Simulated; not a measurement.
# Ba2YbReO6, r2SCAN: a self-consistent calculation at fixed positions

Program: an electronic-structure code (development build), plane waves with its own PAW datasets. The cell is strained, with displaced atoms. It was generated, and needn't be a real material.

## Input

Lengths are in Å, energies in eV and positions fractional. Keys for the starting density, mixing and convergence are left out.

```yaml
crystal:
  lattice:
    - [0.020582, 4.223773, 4.211738]
    - [4.189171, 0.01932, 4.213]
    - [4.201302, 4.237165, 0.00719]
  atoms:
    - { symbol: Ba, position: [0.268159, 0.276735, 0.234556] }
    - { symbol: Ba, position: [0.758519, 0.756118, 0.746528] }
    - { symbol: Yb, position: [0.504845, 0.495786, 0.512271] }
    - { symbol: Re, position: [0.003038, 0.964571, 0.005902] }
    - { symbol: O, position: [0.72591, 0.259986, 0.23229] }
    - { symbol: O, position: [0.232743, 0.736485, 0.23956] }
    - { symbol: O, position: [0.248922, 0.757843, 0.751986] }
    - { symbol: O, position: [0.723898, 0.271446, 0.752836] }
    - { symbol: O, position: [0.259567, 0.242606, 0.754822] }
    - { symbol: O, position: [0.76282, 0.732209, 0.264158] }
kpoints:
  mp_grid: { grid: [4, 4, 4], shift: [0.0, 0.0, 0.5] }
magnetization:
  spin_polarized: false
scf:
  occupations: { method: fermi_dirac, width: 0.015 }
  lower_state_search: standard
hamiltonian:
  pseudopotentials: { kind: paw }
  xc: r2scan
basis:
  ecutwfc: 500
```

## Result

- Free energy: -40037.0209 eV per cell, -4003.7021 eV per atom (its zero depends on the PAW datasets)
- Energy extrapolated to zero smearing: -40037.0174 eV per cell
- Valence electrons: 95
- k-points at the start of the run: 32
- Spin: not polarised

Electrons near each atom are the smooth valence density's integral over a sphere (radii in Å: Ba 1.40, Yb 1.40, Re 1.40, O 0.95). The spheres may overlap, only waves up to 11 Å⁻¹ are summed, and the values aren't ionic charges.

| Atom | Electrons |
|---|---|
| Ba 1 | 7.39 |
| Ba 2 | 7.35 |
| Yb 3 | 22.79 |
| Re 4 | 13.73 |
| O 5 | 5.66 |
| O 6 | 5.71 |
| O 7 | 5.76 |
| O 8 | 5.73 |
| O 9 | 5.66 |
| O 10 | 5.74 |

Long-wave Fourier components of the smooth valence density, as the integral over the cell of the density times exp(-iG·r), in electrons:

| h k l | d, Å | Re | Im |
|---|---|---|---|
| 1 1 1 | 4.873 | -5.37 | 3.62 |
| 0 0 1 | 4.862 | -7.46 | 1.25 |
| 0 1 0 | 4.844 | -11.6 | 1.83 |
| 1 0 0 | 4.842 | -10.2 | 0.36 |
| 1 0 1 | 4.221 | 29.1 | -4.11 |
| 1 1 0 | 4.209 | 29.2 | 5.43 |
| 0 1 1 | 4.185 | 29.1 | 1.70 |
| 1 1 2 | 2.983 | 22.2 | -5.51 |
| 2 1 1 | 2.982 | 21.8 | -2.04 |
| 0 1 -1 | 2.978 | 21.6 | 0.89 |
| 1 2 1 | 2.970 | 20.8 | 1.15 |
| 1 0 -1 | 2.965 | 21.8 | 0.79 |
| 1 -1 0 | 2.960 | 21.8 | -6.69 |
| 2 1 2 | 2.549 | -6.77 | 3.51 |

This state isn't known to be the ground state.
